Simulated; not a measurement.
# K4Ag2Sb2, r2SCAN: a self-consistent calculation at fixed positions

Program: an electronic-structure code (development build), plane waves with its own PAW datasets. The cell is a slab in vacuum. It was generated, and needn't be a real material.

## Input

Lengths are in Å, energies in eV and positions fractional. Keys for the starting density, mixing and convergence are left out.

```yaml
crystal:
  lattice:
    - [6.606496, 0.0, 0.0]
    - [1.500044, 6.299989, 0.0]
    - [0.0, 0.0, 16.283222]
  atoms:
    - { symbol: K, position: [0.676932, 0.91383, 0.234079] }
    - { symbol: K, position: [0.306094, 0.00748, 0.050305] }
    - { symbol: K, position: [0.970107, 0.660228, 0.039296] }
    - { symbol: K, position: [0.012336, 0.294824, 0.244736] }
    - { symbol: Ag, position: [0.532041, 0.528146, 0.358618] }
    - { symbol: Ag, position: [0.47162, 0.46976, 0.136185] }
    - { symbol: Sb, position: [0.269951, 0.712857, 0.231183] }
    - { symbol: Sb, position: [0.759097, 0.219503, 0.040111] }
kpoints:
  mp_grid: { grid: [3, 3, 1], shift: [0.0, 0.5, 0.0] }
magnetization:
  spin_polarized: false
scf:
  occupations: { method: fermi_dirac, width: 0.0889 }
  lower_state_search: "off"
hamiltonian:
  pseudopotentials: { kind: paw }
  xc: r2scan
basis:
  ecutwfc: 500
```

## Result

- Free energy: -34376.5779 eV per cell, -4297.0722 eV per atom (its zero depends on the PAW datasets)
- Energy extrapolated to zero smearing: -34376.5473 eV per cell
- Valence electrons: 104
- k-points at the start of the run: 5
- Spin: not polarised

Electrons near each atom are the smooth valence density's integral over a sphere (radii in Å: K 1.40, Ag 1.40, Sb 1.40). The spheres may overlap, only waves up to 11 Å⁻¹ are summed, and the values aren't ionic charges.

| Atom | Electrons |
|---|---|
| K 1 | 7.84 |
| K 2 | 7.83 |
| K 3 | 7.82 |
| K 4 | 7.82 |
| Ag 5 | 17.92 |
| Ag 6 | 18.22 |
| Sb 7 | 13.25 |
| Sb 8 | 13.10 |

Long-wave Fourier components of the smooth valence density, as the integral over the cell of the density times exp(-iG·r), in electrons:

| h k l | d, Å | Re | Im |
|---|---|---|---|
| 0 0 1 | 16.283 | 34.5 | -69.2 |
| 0 0 2 | 8.142 | -9.82 | -21.1 |
| 1 0 0 | 6.427 | -25.8 | 1.16 |
| 0 1 0 | 6.300 | -26.5 | 2.14 |
| 1 0 1 | 5.978 | -0.57 | 24.5 |
| 1 0 -1 | 5.978 | 9.68 | -19.2 |
| 0 1 1 | 5.876 | 12.9 | 13.0 |
| 0 1 -1 | 5.876 | -2.06 | -31.6 |
| 0 0 3 | 5.428 | 12.2 | -10.2 |
| 1 1 0 | 5.132 | 39.3 | -1.24 |
| 1 0 2 | 5.045 | 2.84 | 11.4 |
| 1 0 -2 | 5.045 | 12.8 | 14.2 |
| 0 1 2 | 4.982 | 2.71 | -18.1 |
| 0 1 -2 | 4.982 | 14.8 | -10.6 |

This state isn't known to be the ground state.
